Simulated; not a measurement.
# K2Zn2Sb2, r2SCAN: a self-consistent calculation at fixed positions

Program: an electronic-structure code (development build), plane waves with its own PAW datasets. The cell is a known structure type with other elements put in, at an estimated volume, with no exact symmetry. It was generated, and needn't be a real material.

## Input

Lengths are in Å, energies in eV and positions fractional. Keys for the starting density, mixing and convergence are left out.

```yaml
crystal:
  lattice:
    - [4.55873944, 0.01430132, 0.03796959]
    - [-2.26698441, 3.77257695, -0.13602628]
    - [0.09186379, -0.32697555, 10.64063143]
  atoms:
    - { symbol: K, position: [0.964656, 0.024525, 0.008931] }
    - { symbol: K, position: [0.999807, 0.072811, 0.496954] }
    - { symbol: Zn, position: [0.31283, 0.628688, 0.760732] }
    - { symbol: Zn, position: [0.71988, 0.391324, 0.227823] }
    - { symbol: Sb, position: [0.269692, 0.694117, 0.24976] }
    - { symbol: Sb, position: [0.7182, 0.35829, 0.746615] }
kpoints:
  mp_grid: { grid: [5, 5, 2], shift: [0.0, 0.5, 0.5] }
magnetization:
  spin_polarized: false
scf:
  occupations: { method: gaussian, width: 0.0359 }
  lower_state_search: "off"
hamiltonian:
  pseudopotentials: { kind: paw }
  xc: r2scan
basis:
  ecutwfc: 500
```

## Result

- Free energy: -22736.0872 eV per cell, -3789.3479 eV per atom (its zero depends on the PAW datasets)
- Energy extrapolated to zero smearing: -22736.0872 eV per cell
- Valence electrons: 72
- k-points at the start of the run: 25
- Spin: not polarised

Electrons near each atom are the smooth valence density's integral over a sphere (radii in Å: K 1.40, Zn 1.40, Sb 1.40). The spheres may overlap, only waves up to 11 Å⁻¹ are summed, and the values aren't ionic charges.

| Atom | Electrons |
|---|---|
| K 1 | 7.85 |
| K 2 | 7.83 |
| Zn 3 | 11.35 |
| Zn 4 | 11.51 |
| Sb 5 | 13.40 |
| Sb 6 | 13.28 |

Long-wave Fourier components of the smooth valence density, as the integral over the cell of the density times exp(-iG·r), in electrons:

| h k l | d, Å | Re | Im |
|---|---|---|---|
| 0 0 1 | 10.624 | 2.10 | -0.53 |
| 0 0 2 | 5.312 | -31.3 | -2.58 |
| 1 0 0 | 3.914 | 3.23 | 1.78 |
| 1 -1 0 | 3.890 | -13.7 | 1.89 |
| 0 1 0 | 3.774 | -12.7 | -0.98 |
| 1 -1 1 | 3.709 | -4.14 | 2.02 |
| 1 0 -1 | 3.694 | 2.38 | 4.84 |
| 1 0 1 | 3.653 | -3.47 | -1.32 |
| 0 1 -1 | 3.628 | -5.95 | 4.12 |
| 1 -1 -1 | 3.599 | 3.14 | -3.61 |
| 0 0 3 | 3.541 | -5.04 | -1.86 |
| 0 1 1 | 3.489 | 4.14 | -1.06 |
| 1 -1 2 | 3.210 | 28.2 | 7.28 |
| 1 0 -2 | 3.178 | 14.4 | 1.35 |

This state isn't known to be the ground state.
